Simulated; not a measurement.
# O4Li2Yb2, PBE: a self-consistent calculation at fixed positions

Program: an electronic-structure code (development build), plane waves with its own PAW datasets. The cell is a known structure type with other elements put in, at an estimated volume. It was generated, and needn't be a real material.

## Input

Lengths are in Å, energies in eV and positions fractional. Keys for the starting density, mixing and convergence are left out.

```yaml
crystal:
  lattice:
    - [6.41203869, 0.0, 0.0]
    - [-1.60300967, 2.77649436, 0.0]
    - [0.0, -1.85099218, 5.316145]
  atoms:
    - { symbol: O, position: [0.1208, 0.4832, 0.7248] }
    - { symbol: O, position: [0.6208, 0.4832, 0.7248] }
    - { symbol: O, position: [0.3792, 0.5168, 0.2752] }
    - { symbol: O, position: [0.8792, 0.5168, 0.2752] }
    - { symbol: Li, position: [0.0, 0.0, 0.0] }
    - { symbol: Li, position: [0.5, 0.0, 0.0] }
    - { symbol: Yb, position: [0.25, 0.0, 0.5] }
    - { symbol: Yb, position: [0.75, 0.0, 0.5] }
kpoints:
  mp_grid: { grid: [4, 7, 4], shift: [0.0, 0.0, 0.5] }
magnetization:
  spin_polarized: true
scf:
  occupations: { method: fermi_dirac }
hamiltonian:
  pseudopotentials: { kind: paw }
  xc: pbe
basis:
  ecutwfc: 420
```

## Result

- Free energy: -30279.0163 eV per cell, -3784.8770 eV per atom (its zero depends on the PAW datasets)
- Energy extrapolated to zero smearing: -30278.8768 eV per cell
- Valence electrons: 78
- k-points at the start of the run: 56
- Spin: collinear
- Total spin moment of the cell: about 2.0 μB

Electrons near each atom are the smooth valence density's integral over a sphere (radii in Å: O 0.95, Li 1.40, Yb 1.40). The spheres may overlap, only waves up to 11 Å⁻¹ are summed, and the values aren't ionic charges. The spin moments are the program's own, from other spheres that don't overlap.

| Atom | Electrons | Spin moment, μB |
|---|---|---|
| O 1 | 5.71 | 0.09 |
| O 2 | 5.71 | 0.09 |
| O 3 | 5.71 | 0.09 |
| O 4 | 5.71 | 0.09 |
| Li 5 | 2.67 | 0.00 |
| Li 6 | 2.67 | 0.00 |
| Yb 7 | 22.46 | 0.80 |
| Yb 8 | 22.46 | 0.80 |

Long-wave Fourier components of the smooth valence density, as its integral over the cell times exp(-iG·r), in electrons:

| h k l | d, Å | Re | Im |
|---|---|---|---|
| 0 0 1 | 5.316 | -40.1 | 0.00 |
| 2 0 0 | 2.735 | -26.4 | 0.00 |
| 0 1 -1 | 2.735 | -26.4 | 0.00 |
| 2 -1 0 | 2.735 | -26.4 | 0.00 |
| 0 0 2 | 2.658 | 18.0 | 0.00 |
| 0 1 0 | 2.622 | 17.0 | 0.00 |
| 2 -1 1 | 2.622 | 17.0 | 0.00 |
| 2 0 -1 | 2.622 | 17.0 | 0.00 |
| 2 0 1 | 2.279 | 44.1 | 0.00 |
| 0 1 -2 | 2.279 | 44.1 | 0.00 |
| 2 -1 -1 | 2.279 | 44.1 | 0.00 |
| 0 1 1 | 2.094 | -18.3 | 0.00 |
| 2 -1 2 | 2.094 | -18.3 | 0.00 |
| 2 0 -2 | 2.094 | -18.3 | 0.00 |

This state isn't known to be the ground state.
